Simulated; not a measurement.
# ZrSe2, Hartree-Fock: a self-consistent calculation at fixed positions

Program: an electronic-structure code (development build), plane waves with its own PAW datasets. The cell is strained, with displaced atoms. It was generated, and needn't be a real material.

## Input

Lengths are in Å, energies in eV and positions fractional. Keys for the starting density, mixing and convergence are left out.

```yaml
crystal:
  lattice:
    - [1.847215, 3.070076, 0.038791]
    - [-1.82219, 3.055627, -0.022364]
    - [0.098556, 0.015285, 6.043036]
  atoms:
    - { symbol: Zr, position: [0.973238, 0.024233, 0.998776] }
    - { symbol: Se, position: [0.328816, 0.345792, 0.260811] }
    - { symbol: Se, position: [0.656465, 0.668944, 0.739674] }
kpoints:
  mp_grid: { grid: [4, 4, 2], shift: [0, 0, 0] }
magnetization:
  spin_polarized: false
scf:
  occupations: { method: gaussian, width: 0.0538 }
hamiltonian:
  pseudopotentials: { kind: paw }
  xc: hf
basis:
  ecutwfc: 420
```

## Result

The hybrid ran on the mesh above. Its free energy and density were then corrected to a 6×6×3 mesh, by adding the change that a PBE run showed between the two meshes.

- Free energy: -15000.9222 eV per cell, -5000.3074 eV per atom (its zero depends on the PAW datasets)
- Valence electrons: 44
- k-points at the start of the run: 20
- Spin: not polarised

Electrons near each atom are the smooth valence density's integral over a sphere (radii in Å: Zr 1.40, Se 1.40). The spheres may overlap, only waves up to 11 Å⁻¹ are summed, and the values aren't ionic charges.

| Atom | Electrons |
|---|---|
| Zr 1 | 9.92 |
| Se 2 | 15.35 |
| Se 3 | 15.36 |

Long-wave Fourier components of the smooth valence density, as its integral over the cell times exp(-iG·r), in electrons:

| h k l | d, Å | Re | Im |
|---|---|---|---|
| 0 0 1 | 6.040 | 7.63 | 0.07 |
| 1 0 0 | 3.158 | -5.72 | 0.49 |
| 0 1 0 | 3.136 | -5.94 | -0.37 |
| 1 1 0 | 3.063 | -4.29 | 0.09 |
| 0 0 2 | 3.020 | -16.1 | 0.16 |
| 1 0 1 | 2.835 | -12.1 | 0.17 |
| 0 1 -1 | 2.813 | 23.7 | -1.66 |
| 1 0 -1 | 2.764 | 23.4 | 1.70 |
| 0 1 1 | 2.755 | -11.8 | 0.05 |
| 1 1 1 | 2.737 | 24.0 | 0.09 |
| 1 1 -1 | 2.726 | -12.5 | 0.02 |
| 1 0 2 | 2.217 | 14.3 | 1.15 |
| 0 1 -2 | 2.204 | 10.9 | -0.91 |
| 1 1 2 | 2.156 | 9.41 | 0.09 |

This state isn't known to be the ground state.
